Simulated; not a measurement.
# Dy2S4, PBE with spin-orbit coupling: a self-consistent calculation at fixed positions

Program: an electronic-structure code (development build), plane waves with its own PAW datasets. The cell is a known structure type with other elements put in, at an estimated volume. It was generated, and needn't be a real material.

## Input

Lengths are in Å, energies in eV and positions fractional. Keys for the starting density, mixing and convergence are left out.

```yaml
crystal:
  lattice:
    - [1.675261, 2.901633, 0.0]
    - [-1.675261, 2.901633, 0.0]
    - [0.0, 0.0, 13.208589]
  atoms:
    - { symbol: Dy, position: [0.33333, 0.33334, 0.25], spin: 5, spin_axis: [0.5, 0.86603, 0.0] }
    - { symbol: Dy, position: [0.66666, 0.66667, 0.75], spin: 5, spin_axis: [0.5, 0.86603, 0.0] }
    - { symbol: S, position: [0.33333, 0.33334, 0.621] }
    - { symbol: S, position: [0.66666, 0.66667, 0.121] }
    - { symbol: S, position: [0.33333, 0.33334, 0.879] }
    - { symbol: S, position: [0.66667, 0.66667, 0.379] }
kpoints:
  mp_grid: { grid: [6, 6, 2], shift: [0.0, 0.0, 0.5] }
magnetization:
  noncollinear: true
  spin_orbit: true
scf:
  occupations: { method: fermi_dirac }
hamiltonian:
  pseudopotentials: { kind: paw_fr }
  xc: pbe
basis:
  ecutwfc: 420
```

## Result

- Free energy: -24848.1591 eV per cell, -4141.3598 eV per atom (its zero depends on the PAW datasets)
- Energy extrapolated to zero smearing: -24847.9768 eV per cell
- Valence electrons: 64
- k-points at the start of the run: 36
- Spin: spinor wavefunctions
- Total spin moment of the cell: about (5.2, 9.0, 0.0) μB

Electrons near each atom are the smooth valence density's integral over a sphere (radii in Å: Dy 1.40, S 1.32). The spheres may overlap, only waves up to 11 Å⁻¹ are summed, and the values aren't ionic charges. The spin moments are the program's own, under a smooth weight round each atom that overlaps its neighbours', so an atom can show some of a neighbour's spin and they needn't add up to the total.

| Atom | Electrons | Spin moment (x, y, z), μB |
|---|---|---|
| Dy 1 | 18.17 | 2.37, 4.10, 0.00 |
| Dy 2 | 18.17 | 2.37, 4.10, 0.00 |
| S 3 | 5.35 | 0.05, 0.09, 0.00 |
| S 4 | 5.35 | 0.05, 0.09, 0.00 |
| S 5 | 5.35 | 0.05, 0.09, 0.00 |
| S 6 | 5.35 | 0.05, 0.09, 0.00 |

Long-wave Fourier components of the smooth valence density, as its integral over the cell times exp(-iG·r), in electrons:

| h k l | d, Å | Re | Im |
|---|---|---|---|
| 0 0 2 | 6.604 | -34.3 | 0.00 |
| 0 0 4 | 3.302 | 14.5 | 0.00 |
| 0 1 0 | 2.902 | -17.3 | 0.00 |
| 1 0 0 | 2.902 | -17.3 | 0.00 |
| 1 1 0 | 2.902 | -17.3 | 0.00 |
| 0 1 1 | 2.834 | -15.0 | 0.00 |
| 0 1 -1 | 2.834 | 15.0 | 0.00 |
| 1 0 1 | 2.834 | -15.0 | 0.00 |
| 1 0 -1 | 2.834 | 15.0 | 0.00 |
| 1 1 1 | 2.834 | 15.0 | 0.00 |
| 1 1 -1 | 2.834 | -15.0 | 0.00 |
| 0 1 2 | 2.656 | 11.5 | 0.00 |
| 0 1 -2 | 2.656 | 11.5 | 0.00 |
| 1 0 2 | 2.656 | 11.4 | 0.00 |

This state isn't known to be the ground state. An open f shell has many self-consistent states, and a run often ends in a higher one.
